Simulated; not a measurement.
# Co4Ni2O10, revPBE +U: a self-consistent calculation at fixed positions

Program: an electronic-structure code (development build), plane waves with its own PAW datasets. The cell is a known structure type with other elements put in, at an estimated volume. It was generated, and needn't be a real material.

## Input

Lengths are in Å, energies in eV and positions fractional. Keys for the starting density, mixing and convergence are left out.

```yaml
crystal:
  lattice:
    - [0.0, 4.827979, 0.0]
    - [4.825914, -2.41399, 0.0]
    - [2.498195, 0.0, -6.306509]
  atoms:
    - { symbol: Co, position: [0.631, 0.2594, 0.7804], spin: 3.0 }
    - { symbol: Co, position: [0.3716, 0.7406, 0.7196], spin: 3.0 }
    - { symbol: Co, position: [0.369, 0.7406, 0.2196], spin: 3.0 }
    - { symbol: Co, position: [0.6284, 0.2594, 0.2804], spin: 3.0 }
    - { symbol: Ni, position: [0.0, 0.0, 0.0], spin: 2.0 }
    - { symbol: Ni, position: [0.0, 0.0, 0.5], spin: 2.0 }
    - { symbol: O, position: [0.029, 0.38, 0.344] }
    - { symbol: O, position: [0.649, 0.62, 0.156] }
    - { symbol: O, position: [0.971, 0.62, 0.656] }
    - { symbol: O, position: [0.351, 0.38, 0.844] }
    - { symbol: O, position: [0.261, 0.836, 0.944] }
    - { symbol: O, position: [0.425, 0.164, 0.556] }
    - { symbol: O, position: [0.739, 0.164, 0.056] }
    - { symbol: O, position: [0.575, 0.836, 0.444] }
    - { symbol: O, position: [0.805, 0.0, 0.75] }
    - { symbol: O, position: [0.195, 0.0, 0.25] }
kpoints:
  mp_grid: { grid: [4, 4, 3], shift: [0.0, 0.0, 0.0] }
magnetization:
  spin_polarized: true
scf:
  occupations: { method: fermi_dirac }
hamiltonian:
  pseudopotentials: { kind: paw }
  xc: revpbe
  hubbard:
    projectors: all-electron-ortho-atomic
    sites:
      - { species: Co, l: d, u_eff: 2.63 }
      - { species: Ni, l: d, u_eff: 1.14 }
      - { species: O, l: p, u_eff: 4.53 }
basis:
  ecutwfc: 420
```

## Result

- Free energy: -37853.5485 eV per cell, -2365.8468 eV per atom (its zero depends on the PAW datasets)
- Energy extrapolated to zero smearing: -37853.4845 eV per cell
- Valence electrons: 164
- k-points at the start of the run: 26 (the crystal's symmetry wasn't imposed)
- Spin: collinear
- Total spin moment of the cell: about 8.0 μB

Electrons near each atom are the smooth valence density's integral over a sphere (radii in Å: Co 1.39, Ni 1.38, O 0.95). The spheres may overlap, only waves up to 11 Å⁻¹ are summed, and the values aren't ionic charges. The spin moments are the program's own, from other spheres that don't overlap.

| Atom | Electrons | Spin moment, μB |
|---|---|---|
| Co 1 | 17.72 | 1.59 |
| Co 2 | 17.72 | 1.60 |
| Co 3 | 17.72 | 1.59 |
| Co 4 | 17.72 | 1.60 |
| Ni 5 | 18.47 | 0.75 |
| Ni 6 | 18.47 | 0.75 |
| O 7 | 5.74 | -0.08 |
| O 8 | 5.74 | -0.08 |
| O 9 | 5.74 | -0.08 |
| O 10 | 5.74 | -0.08 |
| O 11 | 5.76 | -0.04 |
| O 12 | 5.76 | -0.04 |
| O 13 | 5.76 | -0.04 |
| O 14 | 5.76 | -0.04 |
| O 15 | 5.72 | -0.08 |
| O 16 | 5.72 | -0.08 |

Long-wave Fourier components of the smooth valence density, as its integral over the cell times exp(-iG·r), in electrons:

| h k l | d, Å | Re | Im |
|---|---|---|---|
| 0 1 0 | 4.487 | 33.3 | 0.00 |
| 1 -1 0 | 4.252 | -10.8 | 0.00 |
| 1 0 0 | 4.252 | -10.7 | 0.00 |
| 1 -1 -1 | 3.850 | 0.57 | 0.00 |
| 1 0 1 | 3.850 | -0.57 | 0.00 |
| 1 -1 1 | 3.271 | 1.43 | 0.00 |
| 1 0 -1 | 3.271 | -1.43 | 0.00 |
| 0 1 2 | 3.191 | 53.5 | 0.00 |
| 0 0 2 | 3.153 | -21.6 | 0.00 |
| 1 0 2 | 2.775 | 43.3 | 0.00 |
| 1 -1 -2 | 2.775 | 43.3 | 0.00 |
| 1 -2 -1 | 2.665 | 1.60 | 0.00 |
| 1 1 1 | 2.665 | -1.60 | 0.00 |
| 1 -2 0 | 2.543 | 53.9 | 0.00 |

This state isn't known to be the ground state.
